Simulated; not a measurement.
# O6B2Tl6Br, PBE: a self-consistent calculation at fixed positions

Program: an electronic-structure code (development build), plane waves with its own PAW datasets. The cell is a crystal's, with a point defect. It was generated, and needn't be a real material.

## Input

Lengths are in Å, energies in eV and positions fractional. Keys for the starting density, mixing and convergence are left out.

```yaml
crystal:
  lattice:
    - [9.483114, 0.052171, 0.015014]
    - [-4.696375, 8.811033, -0.160578]
    - [0.006111, -0.071939, 4.005028]
  atoms:
    - { symbol: O, position: [0.577606, 0.168349, 0.240801] }
    - { symbol: O, position: [0.409861, 0.560899, 0.725635] }
    - { symbol: O, position: [0.844348, 0.419156, 0.230323] }
    - { symbol: O, position: [0.4242, 0.843883, 0.751431] }
    - { symbol: O, position: [0.594217, 0.443547, 0.233136] }
    - { symbol: O, position: [0.158004, 0.595256, 0.768691] }
    - { symbol: B, position: [0.661374, 0.324874, 0.277411] }
    - { symbol: B, position: [0.342098, 0.665917, 0.758034] }
    - { symbol: Tl, position: [0.288795, 0.351059, 0.248688] }
    - { symbol: Tl, position: [0.933187, 0.30105, 0.728455] }
    - { symbol: Tl, position: [0.657371, 0.954307, 0.254955] }
    - { symbol: Tl, position: [0.707912, 0.63669, 0.747237] }
    - { symbol: Tl, position: [0.062832, 0.705379, 0.255021] }
    - { symbol: Tl, position: [0.363251, 0.061642, 0.730188] }
    - { symbol: Br, position: [0.015533, 0.009668, 0.812486] }
kpoints:
  mp_grid: { grid: [2, 2, 5], shift: [0.5, 0.0, 0.5] }
magnetization:
  spin_polarized: false
scf:
  occupations: { method: fermi_dirac }
  lower_state_search: "off"
hamiltonian:
  pseudopotentials: { kind: paw }
  xc: pbe
basis:
  ecutwfc: 420
```

## Result

- Free energy: -75166.0357 eV per cell, -5011.0690 eV per atom (its zero depends on the PAW datasets)
- Energy extrapolated to zero smearing: -75165.9363 eV per cell
- Valence electrons: 127
- k-points at the start of the run: 10
- Spin: not polarised

Electrons near each atom are the smooth valence density's integral over a sphere (radii in Å: O 0.95, B 1.15, Tl 1.40, Br 1.40). The spheres may overlap, only waves up to 11 Å⁻¹ are summed, and the values aren't ionic charges.

| Atom | Electrons |
|---|---|
| O 1 | 5.75 |
| O 2 | 5.67 |
| O 3 | 5.60 |
| O 4 | 5.59 |
| O 5 | 5.57 |
| O 6 | 5.60 |
| B 7 | 3.98 |
| B 8 | 3.75 |
| Tl 9 | 11.11 |
| Tl 10 | 11.12 |
| Tl 11 | 11.12 |
| Tl 12 | 11.12 |
| Tl 13 | 11.12 |
| Tl 14 | 11.15 |
| Br 15 | 6.00 |

Long-wave Fourier components of the smooth valence density, as its integral over the cell times exp(-iG·r), in electrons:

| h k l | d, Å | Re | Im |
|---|---|---|---|
| 0 1 0 | 8.833 | -10.4 | -1.60 |
| 1 0 0 | 8.393 | -8.58 | 0.66 |
| 1 -1 0 | 8.318 | -10.9 | -1.87 |
| 1 1 0 | 5.027 | -7.57 | 0.32 |
| 1 -2 0 | 4.979 | -10.6 | 1.37 |
| 2 -1 0 | 4.741 | -7.84 | -0.55 |
| 0 2 0 | 4.416 | 5.52 | -2.14 |
| 2 0 0 | 4.196 | 0.81 | -0.32 |
| 2 -2 0 | 4.159 | 5.60 | 0.19 |
| 0 0 1 | 4.003 | -0.14 | 3.85 |
| 0 1 -1 | 3.696 | 11.8 | -2.58 |
| 1 -1 1 | 3.635 | -8.62 | 1.71 |
| 1 0 -1 | 3.633 | -10.2 | -1.80 |
| 0 1 1 | 3.599 | -11.4 | 3.42 |

This state isn't known to be the ground state.
